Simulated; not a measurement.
# P12Sn4, LDA: a self-consistent calculation at fixed positions

Program: an electronic-structure code (development build), plane waves with its own PAW datasets. The cell is a slab in vacuum. It was generated, and needn't be a real material.

## Input

Lengths are in Å, energies in eV and positions fractional. Keys for the starting density, mixing and convergence are left out.

```yaml
crystal:
  lattice:
    - [5.60211, 0.0, 0.0]
    - [0.59531, -5.566934, 0.0]
    - [0.0, 0.0, 25.44922893]
  atoms:
    - { symbol: P, position: [0.848031, 0.874562, 0.44349987] }
    - { symbol: P, position: [0.966765, 0.954888, 0.66600167] }
    - { symbol: P, position: [0.835221, 0.28176, 0.34544457] }
    - { symbol: P, position: [0.927693, 0.363692, 0.56085974] }
    - { symbol: P, position: [0.271392, 0.829442, 0.34874131] }
    - { symbol: P, position: [0.392318, 0.92493, 0.56203309] }
    - { symbol: P, position: [0.247945, 0.244907, 0.33399833] }
    - { symbol: P, position: [0.355134, 0.310486, 0.55357505] }
    - { symbol: P, position: [0.810509, 0.283116, 0.42912223] }
    - { symbol: P, position: [0.909774, 0.359242, 0.65091308] }
    - { symbol: P, position: [0.266034, 0.78896, 0.43168908] }
    - { symbol: P, position: [0.374936, 0.921655, 0.65281474] }
    - { symbol: Sn, position: [0.345149, 0.353872, 0.44388572] }
    - { symbol: Sn, position: [0.427343, 0.407217, 0.66134458] }
    - { symbol: Sn, position: [0.778497, 0.763127, 0.33466115] }
    - { symbol: Sn, position: [0.8731, 0.865232, 0.54235449] }
kpoints:
  mp_grid: { grid: [3, 3, 1], shift: [0.5, 0.5, 0.0] }
magnetization:
  spin_polarized: false
scf:
  occupations: { method: methfessel_paxton, width: 0.0517 }
  lower_state_search: "off"
hamiltonian:
  pseudopotentials: { kind: paw }
  xc: lda
efield:
  axis: 3
  dipole_correction: true
  amplitude: 0.267
basis:
  ecutwfc: 420
```

## Result

- Free energy: -32226.7769 eV per cell, -2014.1736 eV per atom (its zero depends on the PAW datasets)
- Energy extrapolated to zero smearing: -32226.7781 eV per cell
- Valence electrons: 116
- k-points at the start of the run: 5
- Spin: not polarised

Electrons near each atom are the smooth valence density's integral over a sphere (radii in Å: P 1.39, Sn 1.40). The spheres may overlap, only waves up to 11 Å⁻¹ are summed, and the values aren't ionic charges.

| Atom | Electrons |
|---|---|
| P 1 | 4.53 |
| P 2 | 4.37 |
| P 3 | 4.63 |
| P 4 | 4.40 |
| P 5 | 4.60 |
| P 6 | 4.58 |
| P 7 | 4.35 |
| P 8 | 4.55 |
| P 9 | 4.64 |
| P 10 | 4.49 |
| P 11 | 4.69 |
| P 12 | 4.43 |
| Sn 13 | 12.28 |
| Sn 14 | 12.14 |
| Sn 15 | 12.14 |
| Sn 16 | 12.21 |

Long-wave Fourier components of the smooth valence density, as its integral over the cell times exp(-iG·r), in electrons:

| h k l | d, Å | Re | Im |
|---|---|---|---|
| 0 0 1 | 25.449 | -84.4 | -1.99 |
| 0 0 2 | 12.725 | 18.4 | 2.37 |
| 0 0 3 | 8.483 | 25.8 | -1.36 |
| 0 0 4 | 6.362 | -22.0 | 0.38 |
| 1 0 0 | 5.570 | 0.16 | 0.07 |
| 0 1 0 | 5.567 | -0.16 | -1.49 |
| 1 0 1 | 5.441 | 5.67 | -4.61 |
| 1 0 -1 | 5.441 | -8.30 | 6.32 |
| 0 1 1 | 5.438 | 7.32 | -0.90 |
| 0 1 -1 | 5.438 | -9.67 | 4.37 |
| 1 0 2 | 5.103 | -0.42 | 1.22 |
| 1 0 -2 | 5.103 | 8.01 | -5.89 |
| 0 1 2 | 5.100 | -2.25 | -1.63 |
| 0 1 -2 | 5.100 | 10.3 | -2.00 |

This state isn't known to be the ground state.
